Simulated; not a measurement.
# O7Ca2SrMn2, PBE: a self-consistent calculation at fixed positions

Program: an electronic-structure code (development build), plane waves with its own PAW datasets. The cell is a crystal's, with a point defect. It was generated, and needn't be a real material.

## Input

Lengths are in Å, energies in eV and positions fractional. Keys for the starting density, mixing and convergence are left out.

```yaml
crystal:
  lattice:
    - [-0.029827, 3.700206, 0.114597]
    - [3.734872, -0.029827, 0.04081]
    - [1.744929, 1.533056, -10.155657]
  atoms:
    - { symbol: O, position: [0.981931, 0.030809, 0.006854] }
    - { symbol: Ca, position: [0.354093, 0.330163, 0.37778] }
    - { symbol: Sr, position: [0.697286, 0.685009, 0.615477] }
    - { symbol: O, position: [0.582452, 0.078088, 0.823463] }
    - { symbol: O, position: [0.090651, 0.596592, 0.818324] }
    - { symbol: O, position: [0.380152, 0.928485, 0.179461] }
    - { symbol: O, position: [0.904447, 0.429185, 0.180426] }
    - { symbol: Mn, position: [0.128118, 0.075114, 0.792121], spin: 4.5 }
    - { symbol: Mn, position: [0.895731, 0.925404, 0.192914], spin: 4.5 }
    - { symbol: O, position: [0.18352, 0.214238, 0.603924] }
    - { symbol: O, position: [0.777272, 0.762806, 0.401496] }
    - { symbol: Ca, position: [0.511428, 0.515384, 0.996573] }
kpoints:
  mp_grid: { grid: [5, 5, 2], shift: [0.0, 0.5, 0.5] }
magnetization:
  spin_polarized: true
scf:
  occupations: { method: fermi_dirac }
hamiltonian:
  pseudopotentials: { kind: paw }
  xc: pbe
basis:
  ecutwfc: 420
```

## Result

- Free energy: -18957.1687 eV per cell, -1579.7641 eV per atom (its zero depends on the PAW datasets)
- Energy extrapolated to zero smearing: -18957.1525 eV per cell
- Valence electrons: 102
- k-points at the start of the run: 25
- Spin: collinear
- Total spin moment of the cell: about 6.0 μB

Electrons near each atom are the smooth valence density's integral over a sphere (radii in Å: O 0.95, Ca 1.40, Sr 1.40, Mn 1.40). The spheres may overlap, only waves up to 11 Å⁻¹ are summed, and the values aren't ionic charges. The spin moments are the program's own, from other spheres that don't overlap.

| Atom | Electrons | Spin moment, μB |
|---|---|---|
| O 1 | 5.63 | 0.00 |
| Ca 2 | 8.50 | 0.00 |
| Sr 3 | 8.25 | 0.00 |
| O 4 | 5.74 | 0.09 |
| O 5 | 5.73 | 0.09 |
| O 6 | 5.74 | 0.11 |
| O 7 | 5.73 | 0.09 |
| Mn 8 | 15.87 | 2.25 |
| Mn 9 | 15.88 | 2.25 |
| O 10 | 5.67 | 0.03 |
| O 11 | 5.65 | 0.00 |
| Ca 12 | 8.44 | 0.01 |

Long-wave Fourier components of the smooth valence density, as its integral over the cell times exp(-iG·r), in electrons:

| h k l | d, Å | Re | Im |
|---|---|---|---|
| 0 0 1 | 10.217 | 11.1 | 0.07 |
| 0 0 2 | 5.109 | -16.9 | -1.60 |
| 0 1 0 | 3.688 | 14.9 | -0.09 |
| 1 0 0 | 3.675 | 12.6 | -0.36 |
| 0 1 1 | 3.659 | 15.2 | 1.48 |
| 1 0 1 | 3.598 | 18.0 | 0.84 |
| 0 0 3 | 3.406 | -14.7 | -2.95 |
| 1 0 -1 | 3.334 | -6.85 | -0.19 |
| 0 1 -1 | 3.305 | -0.24 | -0.98 |
| 0 1 2 | 3.244 | -10.4 | -2.77 |
| 1 0 2 | 3.168 | -5.30 | -2.03 |
| 1 0 -2 | 2.828 | -20.3 | 9.47 |
| 0 1 -2 | 2.788 | -20.1 | 3.50 |
| 0 1 3 | 2.727 | -20.6 | -4.20 |

This state isn't known to be the ground state.
